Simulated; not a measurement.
# CsNbO3, a composed functional: a self-consistent calculation at fixed positions

Program: an electronic-structure code (development build), plane waves with its own PAW datasets. The cell is a known structure type with other elements put in, at an estimated volume. It was generated, and needn't be a real material.

## Input

Lengths are in Å, energies in eV and positions fractional. Keys for the starting density, mixing and convergence are left out.

```yaml
crystal:
  lattice:
    - [-4.083961, 0.0, 0.0]
    - [0.0, -2.976608, 2.998593]
    - [0.0, 2.976608, 2.998593]
  atoms:
    - { symbol: Cs, position: [0.0, 0.02736, 0.02736] }
    - { symbol: Nb, position: [0.5, 0.5057, 0.5057], spin: 1.0 }
    - { symbol: O, position: [0.0, 0.5487, 0.5487] }
    - { symbol: O, position: [0.5, 0.0581, 0.5403] }
    - { symbol: O, position: [0.5, 0.5403, 0.0581] }
kpoints:
  mp_grid: { grid: [3, 3, 3], shift: [0, 0, 0] }
magnetization:
  spin_polarized: true
scf:
  occupations: { method: cold, width: 0.0148 }
hamiltonian:
  pseudopotentials: { kind: paw }
  xc:
    exchange: pbe
    correlation: pbe
    exx: [{ coeff: 0.286, omega: 0.936 }, { coeff: 0.089 }]
basis:
  ecutwfc: 420
```

## Result

The hybrid ran on the mesh above. Its free energy and density were then corrected to a 5×4×4 mesh, by adding the change that a PBE run showed between the two meshes.

- Free energy: -11935.2614 eV per cell, -2387.0523 eV per atom (its zero depends on the PAW datasets)
- Valence electrons: 40
- k-points at the start of the run: 8
- Spin: collinear, with every site's spin moment under 0.01 μB

Electrons near each atom are the smooth valence density's integral over a sphere (radii in Å: Cs 1.40, Nb 1.40, O 0.95). The spheres may overlap, only waves up to 11 Å⁻¹ are summed, and the values aren't ionic charges.

| Atom | Electrons |
|---|---|
| Cs 1 | 6.81 |
| Nb 2 | 11.66 |
| O 3 | 5.73 |
| O 4 | 5.73 |
| O 5 | 5.73 |

Long-wave Fourier components of the smooth valence density, as the integral over the cell of the density times exp(-iG·r), in electrons:

| h k l | d, Å | Re | Im |
|---|---|---|---|
| 0 0 1 | 4.225 | -8.96 | 0.41 |
| 0 1 0 | 4.225 | -8.96 | 0.41 |
| 1 0 0 | 4.084 | -8.83 | 0.00 |
| 0 1 1 | 2.999 | 5.74 | 1.26 |
| 0 1 -1 | 2.977 | 5.00 | 0.00 |
| 1 0 1 | 2.936 | 5.11 | 1.16 |
| 1 0 -1 | 2.936 | 5.11 | -1.16 |
| 1 1 0 | 2.936 | 5.11 | 1.16 |
| 1 -1 0 | 2.936 | 5.11 | -1.16 |
| 1 1 1 | 2.417 | 5.78 | -6.87 |
| 1 -1 -1 | 2.417 | 5.78 | 6.87 |
| 1 1 -1 | 2.405 | 7.90 | 0.00 |
| 1 -1 1 | 2.405 | 7.90 | 0.00 |
| 0 0 2 | 2.112 | 12.8 | -6.28 |

This state isn't known to be the ground state.
